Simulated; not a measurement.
# N2C3H6, r2SCAN: a self-consistent calculation at fixed positions

Program: an electronic-structure code (development build), plane waves with its own PAW datasets. The system is an isolated atom, molecule or cluster in a periodic box.

## Input

Lengths are in Å, energies in eV and positions fractional. Keys for the starting density, mixing and convergence are left out.

```yaml
crystal:
  lattice:
    - [11.655092, 0.0, 0.0]
    - [0.0, 11.696666, 0.0]
    - [0.0, 0.0, 11.349458]
  atoms:
    - { symbol: "N", position: [0.541535142, 0.526888381, 0.375689156], spin: 0.2 }
    - { symbol: C, position: [0.429560758, 0.529585314, 0.435347547], spin: 0.2 }
    - { symbol: C, position: [0.455402134, 0.49788262, 0.561403237], spin: 0.2 }
    - { symbol: C, position: [0.586601503, 0.471172757, 0.565677115], spin: 0.2 }
    - { symbol: "N", position: [0.621042139, 0.495166064, 0.444061654], spin: 0.2 }
    - { symbol: H, position: [0.397304924, 0.616658648, 0.434063276], spin: 0.0 }
    - { symbol: H, position: [0.374476015, 0.469680886, 0.400091885], spin: 0.0 }
    - { symbol: H, position: [0.43532452, 0.565435661, 0.623803831], spin: 0.0 }
    - { symbol: H, position: [0.412882546, 0.418338529, 0.58634727], spin: 0.0 }
    - { symbol: H, position: [0.599381752, 0.383341352, 0.588690087], spin: 0.0 }
    - { symbol: H, position: [0.625523985, 0.528410523, 0.624310844], spin: 0.0 }
kpoints:
  mp_grid: { grid: [1, 1, 1], shift: [0.0, 0.0, 0.0] }
magnetization:
  spin_polarized: true
scf:
  occupations: { method: fermi_dirac }
hamiltonian:
  pseudopotentials: { kind: paw }
  xc: r2scan
basis:
  ecutwfc: 500
total_charge: -1
```

## Result

- Free energy: -1620.5705 eV per cell, -147.3246 eV per atom (its zero depends on the PAW datasets)
- Energy extrapolated to zero smearing: -1620.5047 eV per cell
- Valence electrons: 29
- k-points at the start of the run: 1
- Spin: collinear
- Total spin moment of the cell: about 0.9 μB

Electrons near each atom are the smooth valence density's integral over a sphere (radii in Å: N 1.02, C 1.06, H 0.66). The spheres may overlap, only waves up to 11 Å⁻¹ are summed, and the values aren't ionic charges. The spin moments are the program's own, from other spheres that don't overlap.

| Atom | Electrons | Spin moment, μB |
|---|---|---|
| N 1 | 5.49 | 0.06 |
| C 2 | 4.84 | 0.00 |
| C 3 | 4.69 | 0.00 |
| C 4 | 4.78 | 0.00 |
| N 5 | 5.51 | 0.06 |
| H 6 | 0.89 | 0.00 |
| H 7 | 0.96 | 0.00 |
| H 8 | 0.89 | 0.00 |
| H 9 | 0.89 | 0.00 |
| H 10 | 0.91 | 0.00 |
| H 11 | 0.94 | 0.00 |

Long-wave Fourier components of the smooth valence density, as its integral over the cell times exp(-iG·r), in electrons:

| h k l | d, Å | Re | Im |
|---|---|---|---|
| 0 1 0 | 11.697 | -26.4 | 0.57 |
| 1 0 0 | 11.655 | -23.4 | 3.17 |
| 0 0 1 | 11.350 | -23.4 | -2.43 |
| 1 1 0 | 8.256 | 22.9 | -3.79 |
| 1 -1 0 | 8.256 | 21.0 | -2.52 |
| 0 1 1 | 8.145 | 23.4 | 2.16 |
| 0 1 -1 | 8.145 | 20.5 | -2.77 |
| 1 0 1 | 8.131 | 19.6 | -0.54 |
| 1 0 -1 | 8.131 | 19.1 | -4.66 |
| 1 1 1 | 6.676 | -20.6 | 1.03 |
| 1 1 -1 | 6.676 | -17.4 | 4.89 |
| 1 -1 1 | 6.676 | -16.4 | 0.01 |
| 1 -1 -1 | 6.676 | -18.2 | 4.44 |
| 0 2 0 | 5.848 | 21.8 | -1.07 |

This state isn't known to be the ground state.
